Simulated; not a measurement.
# Sb2Ni2Sm, PBE: a self-consistent calculation at fixed positions

Program: an electronic-structure code (development build), plane waves with its own PAW datasets. The cell is a slab in vacuum. It was generated, and needn't be a real material.

## Input

Lengths are in Å, energies in eV and positions fractional. Keys for the starting density, mixing and convergence are left out.

```yaml
crystal:
  lattice:
    - [4.170435, 0.0, 0.0]
    - [2.647412, -5.335938, 0.0]
    - [0.0, 0.0, 19.87400259]
  atoms:
    - { symbol: Sb, position: [0.280066, 0.415316, 0.49164103] }
    - { symbol: Sb, position: [0.423433, 0.020003, 0.5490231] }
    - { symbol: Ni, position: [0.669314, 0.610442, 0.46808981] }
    - { symbol: Ni, position: [0.051442, 0.771447, 0.57230558] }
    - { symbol: Sm, position: [0.001918, 0.033025, 0.42769442] }
kpoints:
  mp_grid: { grid: [5, 4, 1], shift: [0.0, 0.5, 0.0] }
magnetization:
  spin_polarized: true
scf:
  occupations: { method: methfessel_paxton, width: 0.1773 }
hamiltonian:
  pseudopotentials: { kind: paw }
  xc: pbe
efield:
  axis: 3
  dipole_correction: true
basis:
  ecutwfc: 420
```

## Result

- Free energy: -32890.9071 eV per cell, -6578.1814 eV per atom (its zero depends on the PAW datasets)
- Energy extrapolated to zero smearing: -32890.8993 eV per cell
- Valence electrons: 82
- k-points at the start of the run: 10
- Spin: collinear
- Total spin moment of the cell: about 6.0 μB

Electrons near each atom are the smooth valence density's integral over a sphere (radii in Å: Sb 1.40, Ni 1.38, Sm 1.40). The spheres may overlap, only waves up to 11 Å⁻¹ are summed, and the values aren't ionic charges. The spin moments are the program's own, from other spheres that don't overlap.

| Atom | Electrons | Spin moment, μB |
|---|---|---|
| Sb 1 | 13.57 | 0.00 |
| Sb 2 | 13.42 | 0.00 |
| Ni 3 | 17.77 | -0.05 |
| Ni 4 | 17.54 | 0.04 |
| Sm 5 | 13.81 | 5.68 |

Long-wave Fourier components of the smooth valence density, as its integral over the cell times exp(-iG·r), in electrons:

| h k l | d, Å | Re | Im |
|---|---|---|---|
| 0 0 1 | 19.874 | -76.6 | 1.15 |
| 0 0 2 | 9.937 | 61.7 | -1.91 |
| 0 0 3 | 6.625 | -41.4 | 1.87 |
| 0 1 0 | 5.336 | 3.53 | 16.2 |
| 0 1 1 | 5.153 | -7.60 | -12.2 |
| 0 1 -1 | 5.153 | 4.19 | -17.2 |
| 0 0 4 | 4.968 | 20.2 | -0.69 |
| 0 1 2 | 4.701 | 6.87 | 5.20 |
| 0 1 -2 | 4.701 | -13.3 | 15.7 |
| 0 1 3 | 4.156 | -1.67 | 3.89 |
| 0 1 -3 | 4.156 | 21.1 | -12.8 |
| 1 1 0 | 4.010 | 0.69 | 2.63 |
| 0 0 5 | 3.975 | -2.12 | -1.73 |
| 1 1 1 | 3.931 | -7.80 | -5.88 |

This state isn't known to be the ground state. An open f shell has many self-consistent states, and a run often ends in a higher one.
